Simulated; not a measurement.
# Mg4Cu2Ce2, PBE: a self-consistent calculation at fixed positions

Program: an electronic-structure code (development build), plane waves with its own PAW datasets. The cell is strained, with displaced atoms. It was generated, and needn't be a real material.

## Input

Lengths are in Å, energies in eV and positions fractional. Keys for the starting density, mixing and convergence are left out.

```yaml
crystal:
  lattice:
    - [-3.521525, -0.01838, 3.659732]
    - [3.493518, -0.034256, 3.631726]
    - [-0.015876, 7.008374, -0.052637]
  atoms:
    - { symbol: Mg, position: [0.991272, 0.511982, 0.239992] }
    - { symbol: Mg, position: [0.501351, 0.001076, 0.756575] }
    - { symbol: Mg, position: [0.008433, 0.499028, 0.744805] }
    - { symbol: Mg, position: [0.505212, 0.983418, 0.255718] }
    - { symbol: Cu, position: [0.999994, 0.002486, 0.502727] }
    - { symbol: Cu, position: [0.485643, 0.495144, 0.010599] }
    - { symbol: Ce, position: [0.001128, 0.988977, 0.997909] }
    - { symbol: Ce, position: [0.520657, 0.502736, 0.500122] }
kpoints:
  mp_grid: { grid: [4, 4, 3], shift: [0.5, 0.0, 0.0] }
magnetization:
  spin_polarized: false
scf:
  occupations: { method: fermi_dirac, width: 0.0476 }
  lower_state_search: "off"
hamiltonian:
  pseudopotentials: { kind: paw }
  xc: pbe
basis:
  ecutwfc: 420
```

## Result

- Free energy: -34095.4670 eV per cell, -4261.9334 eV per atom (its zero depends on the PAW datasets)
- Energy extrapolated to zero smearing: -34095.3883 eV per cell
- Valence electrons: 102
- k-points at the start of the run: 24
- Spin: not polarised

Electrons near each atom are the smooth valence density's integral over a sphere (radii in Å: Mg 1.40, Cu 1.40, Ce 1.40). The spheres may overlap, only waves up to 11 Å⁻¹ are summed, and the values aren't ionic charges.

| Atom | Electrons |
|---|---|
| Mg 1 | 9.01 |
| Mg 2 | 9.01 |
| Mg 3 | 9.01 |
| Mg 4 | 9.01 |
| Cu 5 | 18.21 |
| Cu 6 | 18.21 |
| Ce 7 | 9.41 |
| Ce 8 | 9.41 |

Long-wave Fourier components of the smooth valence density, as its integral over the cell times exp(-iG·r), in electrons:

| h k l | d, Å | Re | Im |
|---|---|---|---|
| 0 0 1 | 7.008 | 0.29 | -0.74 |
| 1 0 0 | 5.075 | 0.12 | -0.14 |
| 0 1 0 | 5.035 | -0.04 | 1.37 |
| 1 0 -1 | 4.124 | -19.7 | -3.87 |
| 0 1 -1 | 4.115 | -20.7 | -1.34 |
| 1 0 1 | 4.097 | -17.8 | -0.92 |
| 0 1 1 | 4.063 | -17.7 | 1.59 |
| 1 1 0 | 3.645 | 12.6 | 1.23 |
| 1 -1 0 | 3.507 | 12.3 | 0.60 |
| 0 0 2 | 3.504 | 12.1 | -2.73 |
| 1 1 -1 | 3.254 | 0.35 | 3.85 |
| 1 1 1 | 3.215 | -1.06 | 2.45 |
| 1 -1 1 | 3.142 | -0.63 | -0.08 |
| 1 -1 -1 | 3.131 | 0.03 | 1.50 |

This state isn't known to be the ground state.
